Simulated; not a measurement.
# Tb2Mg2, PBE: a self-consistent calculation at fixed positions

Program: an electronic-structure code (development build), plane waves with its own PAW datasets. The cell matches entry 1522842 of the Crystallography Open Database, at 0.997 times its volume per atom.

## Input

Lengths are in Å, energies in eV and positions fractional. Keys for the starting density, mixing and convergence are left out.

```yaml
crystal:
  lattice:
    - [3.77377436, 3.77377436, 0.0]
    - [0.0, 3.77377436, 3.77377436]
    - [3.77377436, 0.0, 3.77377436]
  atoms:
    - { symbol: Tb, position: [0.25, 0.25, 0.25], spin: 6.0 }
    - { symbol: Tb, position: [0.75, 0.75, 0.75], spin: 6.0 }
    - { symbol: Mg, position: [0.0, 0.0, 0.0] }
    - { symbol: Mg, position: [0.5, 0.5, 0.5] }
kpoints:
  mp_grid: { grid: [4, 4, 4], shift: [0.0, 0.0, 0.0] }
magnetization:
  spin_polarized: true
scf:
  occupations: { method: gaussian, width: 0.2415 }
hamiltonian:
  pseudopotentials: { kind: paw }
  xc: pbe
basis:
  ecutwfc: 420
```

## Result

- Free energy: -23735.4986 eV per cell, -5933.8747 eV per atom (its zero depends on the PAW datasets)
- Energy extrapolated to zero smearing: -23735.2986 eV per cell
- Valence electrons: 58
- k-points at the start of the run: 36 (the crystal's symmetry wasn't imposed)
- Spin: collinear
- Total spin moment of the cell: about 12.6 μB

Electrons near each atom are the smooth valence density's integral over a sphere (radii in Å: Tb 1.40, Mg 1.40). The spheres may overlap, only waves up to 11 Å⁻¹ are summed, and the values aren't ionic charges. The spin moments are the program's own, from other spheres that don't overlap.

| Atom | Electrons | Spin moment, μB |
|---|---|---|
| Tb 1 | 16.74 | 5.97 |
| Tb 2 | 16.74 | 5.97 |
| Mg 3 | 8.99 | 0.04 |
| Mg 4 | 8.99 | 0.04 |

Long-wave Fourier components of the smooth valence density, as its integral over the cell times exp(-iG·r), in electrons:

| h k l | d, Å | Re | Im |
|---|---|---|---|
| 1 1 0 | 3.774 | -11.1 | 0.00 |
| 0 1 1 | 3.774 | -11.1 | 0.00 |
| 1 0 1 | 3.774 | -11.1 | 0.00 |
| 1 2 1 | 2.668 | 34.3 | 0.00 |
| 1 -1 0 | 2.668 | 34.3 | 0.00 |
| 0 1 -1 | 2.668 | 34.3 | 0.00 |
| 1 0 -1 | 2.668 | 34.3 | 0.00 |
| 2 1 1 | 2.668 | 34.3 | 0.00 |
| 1 1 2 | 2.668 | 34.3 | 0.00 |
| 0 2 0 | 2.179 | -5.18 | 0.00 |
| 2 0 0 | 2.179 | -5.18 | 0.00 |
| 0 0 2 | 2.179 | -5.18 | 0.00 |
| 2 2 2 | 2.179 | -5.18 | 0.00 |
| 2 2 0 | 1.887 | 25.3 | 0.00 |

This state isn't known to be the ground state. An open f shell has many self-consistent states, and a run often ends in a higher one.
